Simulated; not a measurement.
# TaGa3, a composed functional: a self-consistent calculation at fixed positions

Program: an electronic-structure code (development build), plane waves with its own PAW datasets. The cell is strained, with displaced atoms. It was generated, and needn't be a real material.

## Input

Lengths are in Å, energies in eV and positions fractional. Keys for the starting density, mixing and convergence are left out.

```yaml
crystal:
  lattice:
    - [0.017892, 3.601797, -0.100599]
    - [3.6885, 0.017892, 0.045772]
    - [1.800211, 1.926297, -4.510328]
  atoms:
    - { symbol: Ta, position: [0.968508, 0.963863, 0.045848] }
    - { symbol: Ga, position: [0.529327, 0.534623, 0.999432] }
    - { symbol: Ga, position: [0.260098, 0.756736, 0.489135] }
    - { symbol: Ga, position: [0.77698, 0.24225, 0.479519] }
kpoints:
  mp_grid: { grid: [3, 3, 2], shift: [0, 0, 0] }
magnetization:
  spin_polarized: false
scf:
  occupations: { method: fermi_dirac, width: 0.0184 }
hamiltonian:
  pseudopotentials: { kind: paw }
  xc:
    exchange: hjs_pbesol
    correlation: pbesol
    exx: { coeff: 0.219, omega: 0.251 }
basis:
  ecutwfc: 420
```

## Result

The hybrid ran on the mesh above. Its free energy and density were then corrected to a 6×5×4 mesh, by adding the change that a PBEsol run showed between the two meshes.

- Free energy: -21096.1453 eV per cell, -5274.0363 eV per atom (its zero depends on the PAW datasets)
- Valence electrons: 52
- k-points at the start of the run: 10
- Spin: not polarised

Electrons near each atom are the smooth valence density's integral over a sphere (radii in Å: Ta 1.40, Ga 1.40). The spheres may overlap, only waves up to 11 Å⁻¹ are summed, and the values aren't ionic charges.

| Atom | Electrons |
|---|---|
| Ta 1 | 11.52 |
| Ga 2 | 12.53 |
| Ga 3 | 12.40 |
| Ga 4 | 12.38 |

Long-wave Fourier components of the smooth valence density, as its integral over the cell times exp(-iG·r), in electrons:

| h k l | d, Å | Re | Im |
|---|---|---|---|
| 0 0 1 | 4.477 | -1.70 | -4.80 |
| 0 1 0 | 3.440 | -1.15 | 3.89 |
| 1 0 1 | 3.403 | -2.42 | 1.07 |
| 0 1 1 | 3.381 | -3.40 | 1.44 |
| 1 0 0 | 3.278 | -1.24 | 3.11 |
| 1 1 1 | 2.589 | -3.67 | -2.23 |
| 1 -1 0 | 2.561 | -2.77 | 2.10 |
| 1 0 2 | 2.361 | -3.57 | -0.35 |
| 0 1 -1 | 2.348 | -3.93 | 4.04 |
| 0 1 2 | 2.292 | -1.86 | 0.46 |
| 1 -1 1 | 2.279 | 27.0 | -1.41 |
| 1 1 2 | 2.263 | 26.3 | -2.32 |
| 0 0 2 | 2.238 | 25.9 | 0.78 |
| 1 0 -1 | 2.238 | -5.03 | 3.64 |

This state isn't known to be the ground state.
